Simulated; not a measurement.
# Yb4Ir8, PBE: a self-consistent calculation at fixed positions

Program: an electronic-structure code (development build), plane waves with its own PAW datasets. The cell is disordered. It was generated, and needn't be a real material.

## Input

Lengths are in Å, energies in eV and positions fractional. Keys for the starting density, mixing and convergence are left out.

```yaml
crystal:
  lattice:
    - [5.43797, -0.657867, 1.372742]
    - [1.281196, 5.350928, 0.419689]
    - [-0.110358, 0.501082, 7.235]
  atoms:
    - { symbol: Yb, position: [0.975524, 0.652898, 0.795842] }
    - { symbol: Yb, position: [0.389792, 0.320411, 0.491052] }
    - { symbol: Yb, position: [0.320983, 0.667301, 0.166363] }
    - { symbol: Yb, position: [0.867227, 0.076693, 0.531743] }
    - { symbol: Ir, position: [0.649109, 0.970572, 0.224873] }
    - { symbol: Ir, position: [0.161016, 0.054456, 0.788384] }
    - { symbol: Ir, position: [0.551007, 0.940897, 0.87297] }
    - { symbol: Ir, position: [0.765647, 0.264234, 0.875984] }
    - { symbol: Ir, position: [0.513159, 0.674095, 0.65362] }
    - { symbol: Ir, position: [0.809744, 0.381211, 0.178487] }
    - { symbol: Ir, position: [0.212281, 0.160324, 0.22036] }
    - { symbol: Ir, position: [0.338819, 0.359389, 0.903282] }
kpoints:
  mp_grid: { grid: [4, 4, 3], shift: [0.5, 0.5, 0.5] }
magnetization:
  spin_polarized: false
scf:
  occupations: { method: fermi_dirac }
  lower_state_search: "off"
hamiltonian:
  pseudopotentials: { kind: paw }
  xc: pbe
basis:
  ecutwfc: 420
```

## Result

- Free energy: -150654.9673 eV per cell, -12554.5806 eV per atom (its zero depends on the PAW datasets)
- Energy extrapolated to zero smearing: -150654.6466 eV per cell
- Valence electrons: 232
- k-points at the start of the run: 24
- Spin: not polarised

Electrons near each atom are the smooth valence density's integral over a sphere (radii in Å: Yb 1.40, Ir 1.40). The spheres may overlap, only waves up to 11 Å⁻¹ are summed, and the values aren't ionic charges.

| Atom | Electrons |
|---|---|
| Yb 1 | 22.61 |
| Yb 2 | 22.49 |
| Yb 3 | 22.38 |
| Yb 4 | 22.45 |
| Ir 5 | 15.98 |
| Ir 6 | 16.64 |
| Ir 7 | 16.82 |
| Ir 8 | 16.78 |
| Ir 9 | 16.16 |
| Ir 10 | 16.14 |
| Ir 11 | 16.35 |
| Ir 12 | 16.78 |

Long-wave Fourier components of the smooth valence density, as its integral over the cell times exp(-iG·r), in electrons:

| h k l | d, Å | Re | Im |
|---|---|---|---|
| 0 0 1 | 7.029 | 14.6 | 19.1 |
| 1 0 0 | 5.480 | -16.7 | -6.93 |
| 0 1 0 | 5.436 | 8.31 | -24.6 |
| 1 0 1 | 4.830 | -8.30 | 8.56 |
| 0 1 1 | 4.561 | -21.0 | 13.3 |
| 0 1 -1 | 4.080 | -0.45 | 11.6 |
| 1 1 0 | 4.072 | 8.91 | 13.0 |
| 1 1 1 | 3.957 | -19.7 | -21.8 |
| 1 0 -1 | 3.946 | 9.23 | -19.0 |
| 1 -1 0 | 3.676 | 4.65 | 22.1 |
| 0 0 2 | 3.515 | -28.7 | 0.80 |
| 1 -1 1 | 3.342 | -17.7 | 1.89 |
| 1 0 2 | 3.281 | -17.6 | 12.3 |
| 1 1 -1 | 3.207 | -5.61 | -5.25 |

This state isn't known to be the ground state.
